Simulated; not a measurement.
# Ge2Ce2HCu, r2SCAN: a self-consistent calculation at fixed positions

Program: an electronic-structure code (development build), plane waves with its own PAW datasets. The cell is a crystal's, with a point defect. It was generated, and needn't be a real material.

## Input

Lengths are in Å, energies in eV and positions fractional. Keys for the starting density, mixing and convergence are left out.

```yaml
crystal:
  lattice:
    - [2.081971, 3.546579, -0.053192]
    - [-2.052036, 3.529296, -0.042573]
    - [-0.019522, -0.101652, 7.405609]
  atoms:
    - { symbol: Ge, position: [0.285712, 0.389496, 0.270518] }
    - { symbol: Ge, position: [0.707078, 0.664334, 0.730372] }
    - { symbol: Ce, position: [0.032577, 0.005496, 0.964743] }
    - { symbol: Ce, position: [0.09022, 0.960134, 0.508798] }
    - { symbol: H, position: [0.352887, 0.284061, 0.74614] }
    - { symbol: Cu, position: [0.669648, 0.70977, 0.264448] }
kpoints:
  mp_grid: { grid: [5, 5, 3], shift: [0.5, 0.5, 0.0] }
magnetization:
  spin_polarized: false
scf:
  occupations: { method: gaussian, width: 0.0171 }
  lower_state_search: standard
hamiltonian:
  pseudopotentials: { kind: paw }
  xc: r2scan
total_charge: 1
basis:
  ecutwfc: 500
```

## Result

- Free energy: -28447.2481 eV per cell, -4741.2080 eV per atom (its zero depends on the PAW datasets)
- Energy extrapolated to zero smearing: -28447.2479 eV per cell
- Valence electrons: 71
- k-points at the start of the run: 38
- Spin: not polarised

Electrons near each atom are the smooth valence density's integral over a sphere (radii in Å: Ge 1.40, Ce 1.40, H 0.66, Cu 1.40). The spheres may overlap, only waves up to 11 Å⁻¹ are summed, and the values aren't ionic charges.

| Atom | Electrons |
|---|---|
| Ge 1 | 13.32 |
| Ge 2 | 13.12 |
| Ce 3 | 9.21 |
| Ce 4 | 9.36 |
| H 5 | 0.53 |
| Cu 6 | 18.80 |

Long-wave Fourier components of the smooth valence density, as its integral over the cell times exp(-iG·r), in electrons:

| h k l | d, Å | Re | Im |
|---|---|---|---|
| 0 0 1 | 7.404 | -5.23 | -14.3 |
| 0 0 2 | 3.702 | -25.7 | 4.94 |
| 1 0 0 | 3.582 | -2.55 | 8.60 |
| 0 1 0 | 3.556 | -6.32 | 18.1 |
| 1 1 0 | 3.537 | -12.9 | -11.6 |
| 1 0 -1 | 3.248 | 7.47 | -7.07 |
| 1 1 -1 | 3.226 | -3.39 | -8.33 |
| 0 1 -1 | 3.217 | 1.95 | -10.5 |
| 1 0 1 | 3.202 | -3.63 | 8.29 |
| 0 1 1 | 3.194 | 2.09 | 4.56 |
| 1 1 1 | 3.158 | 8.10 | 10.3 |
| 1 0 -2 | 2.598 | 14.6 | -13.6 |
| 1 1 -2 | 2.593 | 27.6 | 5.73 |
| 0 1 -2 | 2.577 | 19.5 | -13.3 |

This state isn't known to be the ground state.
